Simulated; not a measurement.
# SbI2, PBE: a self-consistent calculation at fixed positions

Program: an electronic-structure code (development build), plane waves with its own PAW datasets. The cell is a known structure type with other elements put in, at an estimated volume. It was generated, and needn't be a real material.

## Input

Lengths are in Å, energies in eV and positions fractional. Keys for the starting density, mixing and convergence are left out.

```yaml
crystal:
  lattice:
    - [4.584336, 0.0, 0.0]
    - [-2.292168, 3.970155, 0.0]
    - [0.0, 0.0, 7.021934]
  atoms:
    - { symbol: Sb, position: [0.0, 0.0, 0.0] }
    - { symbol: I, position: [0.33333, 0.66667, 0.265] }
    - { symbol: I, position: [0.66667, 0.33333, 0.735] }
kpoints:
  mp_grid: { grid: [5, 5, 3], shift: [0.0, 0.0, 0.5] }
magnetization:
  spin_polarized: false
scf:
  occupations: { method: fermi_dirac }
  lower_state_search: "off"
hamiltonian:
  pseudopotentials: { kind: paw }
  xc: pbe
basis:
  ecutwfc: 420
```

## Result

- Free energy: -21510.2711 eV per cell, -7170.0904 eV per atom (its zero depends on the PAW datasets)
- Energy extrapolated to zero smearing: -21510.2165 eV per cell
- Valence electrons: 49
- k-points at the start of the run: 12
- Spin: not polarised

Electrons near each atom are the smooth valence density's integral over a sphere (radii in Å: Sb 1.40, I 1.40). The spheres may overlap, only waves up to 11 Å⁻¹ are summed, and the values aren't ionic charges.

| Atom | Electrons |
|---|---|
| Sb 1 | 12.78 |
| I 2 | 15.00 |
| I 3 | 15.00 |

Long-wave Fourier components of the smooth valence density, as its integral over the cell times exp(-iG·r), in electrons:

| h k l | d, Å | Re | Im |
|---|---|---|---|
| 0 0 1 | 7.022 | 10.4 | 0.00 |
| 0 1 0 | 3.970 | -1.67 | 0.00 |
| 1 0 0 | 3.970 | -1.67 | 0.00 |
| 1 -1 0 | 3.970 | -1.67 | 0.00 |
| 0 0 2 | 3.511 | -12.6 | 0.00 |
| 0 1 1 | 3.456 | 30.2 | 0.00 |
| 0 1 -1 | 3.456 | -8.63 | 0.00 |
| 1 0 1 | 3.456 | -8.63 | 0.00 |
| 1 0 -1 | 3.456 | 30.2 | 0.00 |
| 1 -1 1 | 3.456 | 30.2 | 0.00 |
| 1 -1 -1 | 3.456 | -8.63 | 0.00 |
| 0 1 2 | 2.630 | 13.8 | 0.00 |
| 0 1 -2 | 2.630 | 19.4 | 0.00 |
| 1 0 2 | 2.630 | 19.4 | 0.00 |

This state isn't known to be the ground state.
